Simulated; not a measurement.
# S4Nd2, r2SCAN with spin-orbit coupling: a self-consistent calculation at fixed positions

Program: an electronic-structure code (development build), plane waves with its own PAW datasets. The cell is strained, with displaced atoms. It was generated, and needn't be a real material.

## Input

Lengths are in Å, energies in eV and positions fractional. Keys for the starting density, mixing and convergence are left out.

```yaml
crystal:
  lattice:
    - [4.054423, -0.004416, 0.00301]
    - [-0.004416, 4.063979, 0.003296]
    - [0.00601, 0.006581, 8.139149]
  atoms:
    - { symbol: S, position: [0.982807, 0.022715, 0.979223] }
    - { symbol: S, position: [0.504626, 0.335175, 0.015398] }
    - { symbol: Nd, position: [0.980924, 0.468665, 0.263057], spin: 3, spin_axis: [0.00074, 0.00081, 1.0] }
    - { symbol: Nd, position: [0.55399, 0.969821, 0.703177], spin: 3, spin_axis: [0.00074, 0.00081, 1.0] }
    - { symbol: S, position: [0.047931, 0.498804, 0.677971] }
    - { symbol: S, position: [0.579107, 0.848634, 0.348918] }
kpoints:
  mp_grid: { grid: [5, 5, 3], shift: [0.0, 0.0, 0.0] }
magnetization:
  noncollinear: true
  spin_orbit: true
scf:
  occupations: { method: gaussian, width: 0.0177 }
hamiltonian:
  pseudopotentials: { kind: paw_fr }
  xc: r2scan
basis:
  ecutwfc: 500
```

## Result

- Free energy: -18290.3527 eV per cell, -3048.3921 eV per atom (its zero depends on the PAW datasets)
- Energy extrapolated to zero smearing: -18290.3524 eV per cell
- Valence electrons: 52
- k-points at the start of the run: 75
- Spin: spinor wavefunctions
- Total spin moment of the cell: about (0.0, 0.0, 6.3) μB

Electrons near each atom are the smooth valence density's integral over a sphere (radii in Å: S 1.32, Nd 1.40). The spheres may overlap, only waves up to 11 Å⁻¹ are summed, and the values aren't ionic charges. The spin moments are the program's own, under a smooth weight round each atom that overlaps its neighbours', so an atom can show some of a neighbour's spin and they needn't add up to the total.

| Atom | Electrons | Spin moment (x, y, z), μB |
|---|---|---|
| S 1 | 5.29 | 0.00, 0.00, 0.03 |
| S 2 | 5.31 | 0.00, 0.00, 0.03 |
| Nd 3 | 11.60 | 0.00, 0.00, 2.89 |
| Nd 4 | 11.45 | 0.00, 0.00, 2.90 |
| S 5 | 5.41 | 0.00, 0.00, -0.04 |
| S 6 | 5.55 | 0.00, 0.00, -0.02 |

Long-wave Fourier components of the smooth valence density, as its integral over the cell times exp(-iG·r), in electrons:

| h k l | d, Å | Re | Im |
|---|---|---|---|
| 0 0 1 | 8.139 | 0.60 | 0.17 |
| 0 0 2 | 4.070 | -12.4 | -2.63 |
| 0 1 0 | 4.064 | 0.09 | -0.62 |
| 1 0 0 | 4.054 | 0.75 | 5.30 |
| 0 1 1 | 3.638 | -0.50 | 5.71 |
| 0 1 -1 | 3.634 | 1.18 | -16.6 |
| 1 0 1 | 3.631 | 2.52 | -9.71 |
| 1 0 -1 | 3.627 | 1.10 | 7.92 |
| 0 1 2 | 2.878 | 1.64 | -2.91 |
| 1 0 2 | 2.874 | -2.82 | -0.74 |
| 1 -1 0 | 2.873 | -10.5 | 5.29 |
| 0 1 -2 | 2.873 | 4.48 | -2.45 |
| 1 0 -2 | 2.870 | -1.20 | -3.40 |
| 1 1 0 | 2.867 | -13.0 | 0.57 |

This state isn't known to be the ground state. An open f shell has many self-consistent states, and a run often ends in a higher one.
